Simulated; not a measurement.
# Mn2O4H4, r2SCAN +U: a self-consistent calculation at fixed positions

Program: an electronic-structure code (development build), plane waves with its own PAW datasets. The cell is a known structure type with other elements put in, at an estimated volume. It was generated, and needn't be a real material.

## Input

Lengths are in Å, energies in eV and positions fractional. Keys for the starting density, mixing and convergence are left out.

```yaml
crystal:
  lattice:
    - [3.04659574, 0.0, 4.59168893]
    - [-1.52329787, 2.6384293, 0.0]
    - [3.04659574, 0.0, -4.59168893]
  atoms:
    - { symbol: Mn, position: [0.0, 0.0, 0.0], spin: 4.5 }
    - { symbol: Mn, position: [0.5, 0.0, 0.5], spin: -4.5 }
    - { symbol: O, position: [0.05695, 0.6667, 0.27635] }
    - { symbol: O, position: [0.55695, 0.6667, 0.77635] }
    - { symbol: O, position: [0.44305, 0.3333, 0.22365] }
    - { symbol: O, position: [0.94305, 0.3333, 0.72365] }
    - { symbol: H, position: [0.4687, 0.6431, 0.8882] }
    - { symbol: H, position: [0.9687, 0.6431, 0.3882] }
    - { symbol: H, position: [0.0313, 0.3569, 0.6118] }
    - { symbol: H, position: [0.5313, 0.3569, 0.1118] }
kpoints:
  mp_grid: { grid: [4, 7, 4], shift: [0.5, 0.5, 0.5] }
magnetization:
  spin_polarized: true
scf:
  occupations: { method: fermi_dirac }
hamiltonian:
  pseudopotentials: { kind: paw }
  xc: r2scan
  hubbard: { projectors: atomic, sites: [{ species: Mn, l: d, u_eff: 2.87 }] }
basis:
  ecutwfc: 500
```

## Result

- Free energy: -10146.1961 eV per cell, -1014.6196 eV per atom (its zero depends on the PAW datasets)
- Energy extrapolated to zero smearing: -10146.1961 eV per cell
- Valence electrons: 58
- k-points at the start of the run: 56
- Spin: collinear
- Total spin moment of the cell: about 0.0 μB

Electrons near each atom are the smooth valence density's integral over a sphere (radii in Å: Mn 1.40, O 0.95, H 0.66). The spheres may overlap, only waves up to 11 Å⁻¹ are summed, and the values aren't ionic charges. The spin moments are the program's own, from other spheres that don't overlap.

| Atom | Electrons | Spin moment, μB |
|---|---|---|
| Mn 1 | 14.91 | 4.09 |
| Mn 2 | 14.91 | -4.09 |
| O 3 | 6.04 | 0.01 |
| O 4 | 6.04 | -0.01 |
| O 5 | 6.04 | -0.01 |
| O 6 | 6.04 | 0.01 |
| H 7 | 1.18 | 0.00 |
| H 8 | 1.18 | 0.00 |
| H 9 | 1.18 | 0.00 |
| H 10 | 1.18 | 0.00 |

Long-wave Fourier components of the smooth valence density, as its integral over the cell times exp(-iG·r), in electrons:

| h k l | d, Å | Re | Im |
|---|---|---|---|
| 1 0 -1 | 4.592 | 26.6 | 0.00 |
| 1 0 1 | 2.638 | 9.76 | 0.00 |
| 1 -1 1 | 2.638 | 10.5 | 0.00 |
| 0 1 0 | 2.638 | 9.76 | 0.00 |
| 2 0 -2 | 2.296 | 4.25 | 0.00 |
| 0 0 2 | 2.288 | 3.73 | 0.00 |
| 0 1 -2 | 2.288 | 29.5 | 0.00 |
| 2 0 0 | 2.288 | 29.8 | 0.00 |
| 2 -1 0 | 2.288 | 3.12 | 0.00 |
| 1 1 -1 | 2.288 | 3.72 | 0.00 |
| 1 -1 -1 | 2.288 | 29.8 | 0.00 |
| 1 0 -3 | 1.732 | 14.9 | 0.00 |
| 1 1 -3 | 1.732 | 19.8 | 0.00 |
| 3 0 -1 | 1.732 | 19.8 | 0.00 |

This state isn't known to be the ground state.
